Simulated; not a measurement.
# Ga2Se4Pb, r2SCAN: a self-consistent calculation at fixed positions

Program: an electronic-structure code (development build), plane waves with its own PAW datasets. The cell is a known structure type with other elements put in, then strained and with its atoms displaced. It was generated, and needn't be a real material.

## Input

Lengths are in Å, energies in eV and positions fractional. Keys for the starting density, mixing and convergence are left out.

```yaml
crystal:
  lattice:
    - [0.007502, 5.732226, -0.014725]
    - [5.742353, 0.007502, 0.007961]
    - [2.867419, 2.883752, -5.434837]
  atoms:
    - { symbol: Ga, position: [0.731466, 0.247604, 0.499586] }
    - { symbol: Se, position: [0.410318, 0.357689, 0.728912] }
    - { symbol: Se, position: [0.623474, 0.091119, 0.236421] }
    - { symbol: Se, position: [0.859961, 0.85774, 0.757557] }
    - { symbol: Se, position: [0.133315, 0.640834, 0.247771] }
    - { symbol: Ga, position: [0.512586, 0.532923, 0.992728] }
    - { symbol: Pb, position: [0.998305, 0.989856, 0.018013] }
kpoints:
  mp_grid: { grid: [4, 4, 4], shift: [0.0, 0.0, 0.5] }
magnetization:
  spin_polarized: false
scf:
  occupations: { method: fermi_dirac }
  lower_state_search: "off"
hamiltonian:
  pseudopotentials: { kind: paw }
  xc: r2scan
basis:
  ecutwfc: 500
```

## Result

- Free energy: -41412.6451 eV per cell, -5916.0922 eV per atom (its zero depends on the PAW datasets)
- Energy extrapolated to zero smearing: -41412.6032 eV per cell
- Valence electrons: 104
- k-points at the start of the run: 32
- Spin: not polarised

Electrons near each atom are the smooth valence density's integral over a sphere (radii in Å: Ga 1.40, Se 1.40, Pb 1.40). The spheres may overlap, only waves up to 11 Å⁻¹ are summed, and the values aren't ionic charges.

| Atom | Electrons |
|---|---|
| Ga 1 | 12.22 |
| Se 2 | 15.33 |
| Se 3 | 15.29 |
| Se 4 | 15.28 |
| Se 5 | 15.28 |
| Ga 6 | 12.22 |
| Pb 7 | 12.54 |

Long-wave Fourier components of the smooth valence density, as its integral over the cell times exp(-iG·r), in electrons:

| h k l | d, Å | Re | Im |
|---|---|---|---|
| 0 0 1 | 5.431 | 11.2 | -0.81 |
| 0 1 0 | 5.082 | 2.95 | -4.89 |
| 1 0 1 | 5.080 | -1.72 | -11.7 |
| 0 1 1 | 5.071 | 5.23 | 11.0 |
| 1 0 0 | 5.059 | -5.07 | 14.6 |
| 1 1 1 | 4.062 | 8.76 | -4.33 |
| 1 -1 0 | 4.051 | 9.02 | -2.60 |
| 1 -1 1 | 3.256 | 30.3 | 46.8 |
| 1 1 2 | 3.256 | 32.6 | -46.5 |
| 1 1 0 | 3.250 | 24.6 | 44.4 |
| 1 -1 -1 | 3.239 | 19.1 | -42.0 |
| 1 0 2 | 3.068 | -1.72 | 9.27 |
| 0 1 -1 | 3.067 | -1.94 | 16.0 |
| 0 1 2 | 3.059 | -7.56 | -10.9 |

This state isn't known to be the ground state.
